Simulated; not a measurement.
# YBi, PBE: a self-consistent calculation at fixed positions

Program: an electronic-structure code (development build), plane waves with its own PAW datasets. The cell is a known structure type with other elements put in, at an estimated volume. It was generated, and needn't be a real material.

## Input

Lengths are in Å, energies in eV and positions fractional. Keys for the starting density, mixing and convergence are left out.

```yaml
crystal:
  lattice:
    - [0.0, 3.127445, 3.127445]
    - [3.127445, 0.0, 3.127445]
    - [3.127445, 3.127445, 0.0]
  atoms:
    - { symbol: "Y", position: [0.0, 0.0, 0.0] }
    - { symbol: Bi, position: [0.5, 0.5, 0.5] }
kpoints:
  mp_grid: { grid: [5, 5, 5], shift: [0.0, 0.0, 0.0] }
magnetization:
  spin_polarized: false
scf:
  occupations: { method: fermi_dirac, width: 0.0197 }
  lower_state_search: "off"
hamiltonian:
  pseudopotentials: { kind: paw }
  xc: pbe
basis:
  ecutwfc: 420
```

## Result

- Free energy: -16247.0309 eV per cell, -8123.5155 eV per atom (its zero depends on the PAW datasets)
- Energy extrapolated to zero smearing: -16247.0298 eV per cell
- Valence electrons: 26
- k-points at the start of the run: 10
- Spin: not polarised

Electrons near each atom are the smooth valence density's integral over a sphere (radii in Å: Y 1.40, Bi 1.40). The spheres may overlap, only waves up to 11 Å⁻¹ are summed, and the values aren't ionic charges.

| Atom | Electrons |
|---|---|
| Y 1 | 8.83 |
| Bi 2 | 13.10 |

Long-wave Fourier components of the smooth valence density, as its integral over the cell times exp(-iG·r), in electrons:

| h k l | d, Å | Re | Im |
|---|---|---|---|
| 0 0 1 | 3.611 | -3.22 | 0.00 |
| 0 1 0 | 3.611 | -3.22 | 0.00 |
| 1 0 0 | 3.611 | -3.22 | 0.00 |
| 1 1 1 | 3.611 | -3.22 | 0.00 |
| 0 1 1 | 3.127 | 13.7 | 0.00 |
| 1 0 1 | 3.127 | 13.7 | 0.00 |
| 1 1 0 | 3.127 | 13.7 | 0.00 |
| 0 1 -1 | 2.211 | 8.59 | 0.00 |
| 1 0 -1 | 2.211 | 8.59 | 0.00 |
| 1 1 2 | 2.211 | 8.59 | 0.00 |
| 1 2 1 | 2.211 | 8.59 | 0.00 |
| 1 -1 0 | 2.211 | 8.59 | 0.00 |
| 2 1 1 | 2.211 | 8.59 | 0.00 |
| 0 1 2 | 1.886 | -1.25 | 0.00 |

This state isn't known to be the ground state.
